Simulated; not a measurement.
# Ca2CuO2, r2SCAN: a self-consistent calculation at fixed positions

Program: an electronic-structure code (development build), plane waves with its own PAW datasets. The cell is a known structure type with other elements put in, at an estimated volume. It was generated, and needn't be a real material.

## Input

Lengths are in Å, energies in eV and positions fractional. Keys for the starting density, mixing and convergence are left out.

```yaml
crystal:
  lattice:
    - [0.0, 3.287734, 0.0]
    - [4.205069, 0.0, 0.0]
    - [2.102535, 1.643867, -5.39345]
  atoms:
    - { symbol: Ca, position: [0.2869, 0.7869, 0.4262] }
    - { symbol: Ca, position: [0.7131, 0.2131, 0.5738] }
    - { symbol: Cu, position: [0.0, 0.5, 0.0] }
    - { symbol: O, position: [0.3578, 0.3578, 0.2844] }
    - { symbol: O, position: [0.6422, 0.6422, 0.7156] }
kpoints:
  mp_grid: { grid: [6, 5, 4], shift: [0.5, 0.0, 0.5] }
magnetization:
  spin_polarized: false
scf:
  occupations: { method: fermi_dirac, width: 0.026 }
  lower_state_search: "off"
hamiltonian:
  pseudopotentials: { kind: paw }
  xc: r2scan
basis:
  ecutwfc: 500
```

## Result

- Free energy: -11413.1046 eV per cell, -2282.6209 eV per atom (its zero depends on the PAW datasets)
- Energy extrapolated to zero smearing: -11413.1023 eV per cell
- Valence electrons: 51
- k-points at the start of the run: 60
- Spin: not polarised

Electrons near each atom are the smooth valence density's integral over a sphere (radii in Å: Ca 1.40, Cu 1.40, O 0.95). The spheres may overlap, only waves up to 11 Å⁻¹ are summed, and the values aren't ionic charges.

| Atom | Electrons |
|---|---|
| Ca 1 | 8.91 |
| Ca 2 | 8.91 |
| Cu 3 | 18.25 |
| O 4 | 5.72 |
| O 5 | 5.72 |

Long-wave Fourier components of the smooth valence density, as its integral over the cell times exp(-iG·r), in electrons:

| h k l | d, Å | Re | Im |
|---|---|---|---|
| 0 0 1 | 5.394 | 0.72 | 0.00 |
| 0 1 0 | 3.918 | -19.4 | 0.00 |
| 0 1 1 | 3.918 | -19.4 | 0.00 |
| 1 0 0 | 3.145 | 6.38 | 0.00 |
| 1 0 1 | 3.145 | 6.38 | 0.00 |
| 0 1 2 | 2.733 | -12.8 | 0.00 |
| 0 1 -1 | 2.733 | -12.8 | 0.00 |
| 0 0 2 | 2.697 | 12.5 | 0.00 |
| 1 1 1 | 2.590 | -15.3 | 0.00 |
| 1 -1 0 | 2.590 | -15.3 | 0.00 |
| 1 0 2 | 2.426 | 26.1 | 0.00 |
| 1 0 -1 | 2.426 | 26.1 | 0.00 |
| 1 1 0 | 2.335 | -6.48 | 0.00 |
| 1 1 2 | 2.335 | -6.48 | 0.00 |

This state isn't known to be the ground state.
